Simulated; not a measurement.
# S2Pd2Cu2, PBE: a self-consistent calculation at fixed positions

Program: an electronic-structure code (development build), plane waves with its own PAW datasets. The cell is a known structure type with other elements put in, then strained and with its atoms displaced. It was generated, and needn't be a real material.

## Input

Lengths are in Å, energies in eV and positions fractional. Keys for the starting density, mixing and convergence are left out.

```yaml
crystal:
  lattice:
    - [1.779959, 3.033252, -0.023182]
    - [1.999024, -3.166796, 0.000479]
    - [0.044679, 0.028386, -7.621823]
  atoms:
    - { symbol: S, position: [0.829052, 0.212851, 0.719229] }
    - { symbol: S, position: [0.164303, 0.788164, 0.236035] }
    - { symbol: Pd, position: [0.98141, 0.982645, 0.007892] }
    - { symbol: Pd, position: [0.037976, 0.045303, 0.48767] }
    - { symbol: Cu, position: [0.456296, 0.51711, 0.74079] }
    - { symbol: Cu, position: [0.570413, 0.479153, 0.267051] }
kpoints:
  mp_grid: { grid: [6, 5, 3], shift: [0.5, 0.5, 0.5] }
magnetization:
  spin_polarized: false
scf:
  occupations: { method: methfessel_paxton, width: 0.012 }
  lower_state_search: "off"
hamiltonian:
  pseudopotentials: { kind: paw }
  xc: pbe
basis:
  ecutwfc: 420
```

## Result

- Free energy: -28998.2042 eV per cell, -4833.0340 eV per atom (its zero depends on the PAW datasets)
- Energy extrapolated to zero smearing: -28998.2041 eV per cell
- Valence electrons: 86
- k-points at the start of the run: 45
- Spin: not polarised

Electrons near each atom are the smooth valence density's integral over a sphere (radii in Å: S 1.32, Pd 1.40, Cu 1.40). The spheres may overlap, only waves up to 11 Å⁻¹ are summed, and the values aren't ionic charges.

| Atom | Electrons |
|---|---|
| S 1 | 6.13 |
| S 2 | 6.32 |
| Pd 3 | 17.43 |
| Pd 4 | 17.70 |
| Cu 5 | 19.34 |
| Cu 6 | 19.48 |

Long-wave Fourier components of the smooth valence density, as its integral over the cell times exp(-iG·r), in electrons:

| h k l | d, Å | Re | Im |
|---|---|---|---|
| 0 0 1 | 7.621 | -3.50 | -2.12 |
| 0 0 2 | 3.811 | -11.1 | 0.32 |
| 0 1 0 | 3.327 | -4.24 | -2.51 |
| 1 0 0 | 3.124 | -1.25 | 0.95 |
| 1 -1 0 | 3.094 | 45.9 | -1.98 |
| 0 1 1 | 3.056 | 4.29 | 3.87 |
| 0 1 -1 | 3.042 | 1.26 | 7.03 |
| 1 0 1 | 2.905 | 8.03 | 0.52 |
| 1 0 -1 | 2.876 | -3.40 | 5.35 |
| 1 -1 1 | 2.875 | -18.0 | -0.61 |
| 1 -1 -1 | 2.859 | 14.3 | -0.22 |
| 0 0 3 | 2.540 | 7.23 | -4.09 |
| 0 1 2 | 2.514 | 45.1 | -2.52 |
| 0 1 -2 | 2.498 | 43.5 | -0.45 |

This state isn't known to be the ground state.
